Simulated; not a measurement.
# F2Li4O6, r2SCAN: a self-consistent calculation at fixed positions

Program: an electronic-structure code (development build), plane waves with its own PAW datasets. The cell is a known structure type with other elements put in, then strained and with its atoms displaced. It was generated, and needn't be a real material.

## Input

Lengths are in Å, energies in eV and positions fractional. Keys for the starting density, mixing and convergence are left out.

```yaml
crystal:
  lattice:
    - [4.875288, -8.2e-05, -0.000137]
    - [-2.437715, 4.221526, -0.000159]
    - [-2.437803, 1.406939, 4.833712]
  atoms:
    - { symbol: F, position: [0.97928, 0.965109, 0.99549] }
    - { symbol: F, position: [0.493673, 0.474625, 0.514244] }
    - { symbol: Li, position: [0.320423, 0.734599, 0.917044] }
    - { symbol: Li, position: [0.793487, 0.166356, 0.424817] }
    - { symbol: Li, position: [0.191339, 0.874512, 0.500768] }
    - { symbol: Li, position: [0.677871, 0.344289, 0.001231] }
    - { symbol: O, position: [0.882667, 0.719566, 0.762824] }
    - { symbol: O, position: [0.271662, 0.406854, 0.760056] }
    - { symbol: O, position: [0.628609, 0.116198, 0.787016] }
    - { symbol: O, position: [0.764821, 0.617293, 0.242252] }
    - { symbol: O, position: [0.104654, 0.261914, 0.270349] }
    - { symbol: O, position: [0.384661, 0.861491, 0.290264] }
kpoints:
  mp_grid: { grid: [5, 5, 4], shift: [0.5, 0.5, 0.5] }
magnetization:
  spin_polarized: false
scf:
  occupations: { method: fermi_dirac }
  lower_state_search: "off"
hamiltonian:
  pseudopotentials: { kind: paw }
  xc: r2scan
basis:
  ecutwfc: 500
```

## Result

- Free energy: -5829.2353 eV per cell, -485.7696 eV per atom (its zero depends on the PAW datasets)
- Energy extrapolated to zero smearing: -5829.1059 eV per cell
- Valence electrons: 62
- k-points at the start of the run: 50
- Spin: not polarised

Electrons near each atom are the smooth valence density's integral over a sphere (radii in Å: F 0.96, Li 1.40, O 0.95). The spheres may overlap, only waves up to 11 Å⁻¹ are summed, and the values aren't ionic charges.

| Atom | Electrons |
|---|---|
| F 1 | 6.45 |
| F 2 | 6.46 |
| Li 3 | 3.92 |
| Li 4 | 3.87 |
| Li 5 | 3.92 |
| Li 6 | 4.36 |
| O 7 | 5.38 |
| O 8 | 5.33 |
| O 9 | 5.41 |
| O 10 | 5.34 |
| O 11 | 5.39 |
| O 12 | 5.38 |

Long-wave Fourier components of the smooth valence density, as its integral over the cell times exp(-iG·r), in electrons:

| h k l | d, Å | Re | Im |
|---|---|---|---|
| 0 0 1 | 4.834 | 0.23 | 0.84 |
| 1 -1 -1 | 4.054 | -1.37 | -1.66 |
| 1 0 0 | 4.053 | -0.29 | 1.19 |
| 0 1 0 | 4.053 | -1.12 | 1.38 |
| 1 0 -1 | 3.649 | 9.45 | 5.69 |
| 1 -1 0 | 3.648 | 7.74 | -1.55 |
| 0 1 1 | 3.648 | 8.19 | 0.18 |
| 0 1 -1 | 2.751 | 4.87 | 2.62 |
| 1 -1 -2 | 2.751 | 7.67 | 2.21 |
| 1 0 1 | 2.750 | 5.99 | 1.17 |
| 2 -1 -1 | 2.438 | 4.11 | -0.15 |
| 1 -2 -1 | 2.437 | 4.84 | -1.81 |
| 1 1 0 | 2.437 | 5.38 | 1.56 |
| 0 0 2 | 2.417 | -6.66 | 7.34 |

This state isn't known to be the ground state.
